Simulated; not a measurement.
# Cu2Au6, PBE: a self-consistent calculation at fixed positions

Program: an electronic-structure code (development build), plane waves with its own PAW datasets. The cell is strained, with displaced atoms. It was generated, and needn't be a real material.

## Input

Lengths are in Å, energies in eV and positions fractional. Keys for the starting density, mixing and convergence are left out.

```yaml
crystal:
  lattice:
    - [7.838525, 0.002496, 0.165595]
    - [0.001248, 4.079105, -0.044252]
    - [0.082797, -0.044252, 3.931496]
  atoms:
    - { symbol: Cu, position: [0.011605, 0.039295, 0.077496] }
    - { symbol: Cu, position: [0.487704, 0.977757, 0.975435] }
    - { symbol: Au, position: [0.963301, 0.439392, 0.550494] }
    - { symbol: Au, position: [0.484223, 0.505087, 0.589838] }
    - { symbol: Au, position: [0.224171, 0.014014, 0.487148] }
    - { symbol: Au, position: [0.737991, 0.006007, 0.566799] }
    - { symbol: Au, position: [0.25376, 0.51668, 0.012315] }
    - { symbol: Au, position: [0.729179, 0.493216, 0.050285] }
kpoints:
  mp_grid: { grid: [3, 5, 5], shift: [0.0, 0.5, 0.5] }
magnetization:
  spin_polarized: false
scf:
  occupations: { method: fermi_dirac }
  lower_state_search: "off"
hamiltonian:
  pseudopotentials: { kind: paw }
  xc: pbe
basis:
  ecutwfc: 420
```

## Result

- Free energy: -92144.3528 eV per cell, -11518.0441 eV per atom (its zero depends on the PAW datasets)
- Energy extrapolated to zero smearing: -92144.3122 eV per cell
- Valence electrons: 152
- k-points at the start of the run: 38
- Spin: not polarised

Electrons near each atom are the smooth valence density's integral over a sphere (radii in Å: Cu 1.40, Au 1.40). The spheres may overlap, only waves up to 11 Å⁻¹ are summed, and the values aren't ionic charges.

| Atom | Electrons |
|---|---|
| Cu 1 | 18.69 |
| Cu 2 | 18.71 |
| Au 3 | 18.09 |
| Au 4 | 18.15 |
| Au 5 | 17.97 |
| Au 6 | 18.03 |
| Au 7 | 18.05 |
| Au 8 | 17.97 |

Long-wave Fourier components of the smooth valence density, as its integral over the cell times exp(-iG·r), in electrons:

| h k l | d, Å | Re | Im |
|---|---|---|---|
| 1 0 0 | 7.833 | -1.56 | -0.42 |
| 0 1 0 | 4.078 | 4.10 | -7.54 |
| 0 0 1 | 3.928 | 5.27 | 6.06 |
| 2 0 0 | 3.917 | 3.20 | -0.42 |
| 1 1 0 | 3.619 | 6.54 | -15.0 |
| 1 -1 0 | 3.615 | 1.74 | 7.85 |
| 1 0 1 | 3.572 | -9.98 | -16.5 |
| 1 0 -1 | 3.454 | -1.93 | 8.94 |
| 0 1 -1 | 2.861 | 3.17 | 10.2 |
| 2 0 1 | 2.834 | 2.39 | 1.73 |
| 2 1 0 | 2.827 | 8.08 | -13.7 |
| 2 -1 0 | 2.823 | 7.28 | -5.28 |
| 0 1 1 | 2.799 | 1.77 | -0.94 |
| 2 0 -1 | 2.717 | 11.4 | -8.01 |

This state isn't known to be the ground state.
